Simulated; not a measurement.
# CaNi2Ga2, r2SCAN: a self-consistent calculation at fixed positions

Program: an electronic-structure code (development build), plane waves with its own PAW datasets. The cell is a known structure type with other elements put in, at an estimated volume. It was generated, and needn't be a real material.

## Input

Lengths are in Å, energies in eV and positions fractional. Keys for the starting density, mixing and convergence are left out.

```yaml
crystal:
  lattice:
    - [2.060352, 3.568629, 0.0]
    - [-2.060352, 3.568629, 0.0]
    - [0.0, 0.0, 7.128917]
  atoms:
    - { symbol: Ca, position: [0.0, 0.0, 0.0] }
    - { symbol: Ni, position: [0.3333, 0.3334, 0.63] }
    - { symbol: Ni, position: [0.6667, 0.6666, 0.37] }
    - { symbol: Ga, position: [0.3333, 0.3334, 0.27] }
    - { symbol: Ga, position: [0.6667, 0.6666, 0.73] }
kpoints:
  mp_grid: { grid: [5, 5, 3], shift: [0.0, 0.0, 0.5] }
magnetization:
  spin_polarized: false
scf:
  occupations: { method: cold, width: 0.1337 }
  lower_state_search: "off"
hamiltonian:
  pseudopotentials: { kind: paw }
  xc: r2scan
basis:
  ecutwfc: 500
```

## Result

- Free energy: -21093.0286 eV per cell, -4218.6057 eV per atom (its zero depends on the PAW datasets)
- Energy extrapolated to zero smearing: -21093.0298 eV per cell
- Valence electrons: 72
- k-points at the start of the run: 24
- Spin: not polarised

Electrons near each atom are the smooth valence density's integral over a sphere (radii in Å: Ca 1.40, Ni 1.38, Ga 1.40). The spheres may overlap, only waves up to 11 Å⁻¹ are summed, and the values aren't ionic charges.

| Atom | Electrons |
|---|---|
| Ca 1 | 8.44 |
| Ni 2 | 17.41 |
| Ni 3 | 17.41 |
| Ga 4 | 12.06 |
| Ga 5 | 12.06 |

Long-wave Fourier components of the smooth valence density, as its integral over the cell times exp(-iG·r), in electrons:

| h k l | d, Å | Re | Im |
|---|---|---|---|
| 0 0 1 | 7.129 | -17.7 | 0.00 |
| 0 1 0 | 3.569 | -18.2 | 0.00 |
| 1 1 0 | 3.569 | -18.2 | 0.00 |
| 1 0 0 | 3.569 | -18.2 | 0.00 |
| 0 0 2 | 3.564 | -14.8 | 0.00 |
| 0 1 1 | 3.191 | 18.2 | 0.00 |
| 0 1 -1 | 3.191 | 14.9 | 0.00 |
| 1 1 1 | 3.191 | 14.9 | 0.00 |
| 1 1 -1 | 3.191 | 18.1 | 0.00 |
| 1 0 1 | 3.191 | 18.1 | 0.00 |
| 1 0 -1 | 3.191 | 14.9 | 0.00 |
| 0 1 2 | 2.522 | -4.34 | 0.00 |
| 0 1 -2 | 2.522 | 31.4 | 0.00 |
| 1 0 2 | 2.522 | -4.35 | 0.00 |

This state isn't known to be the ground state.
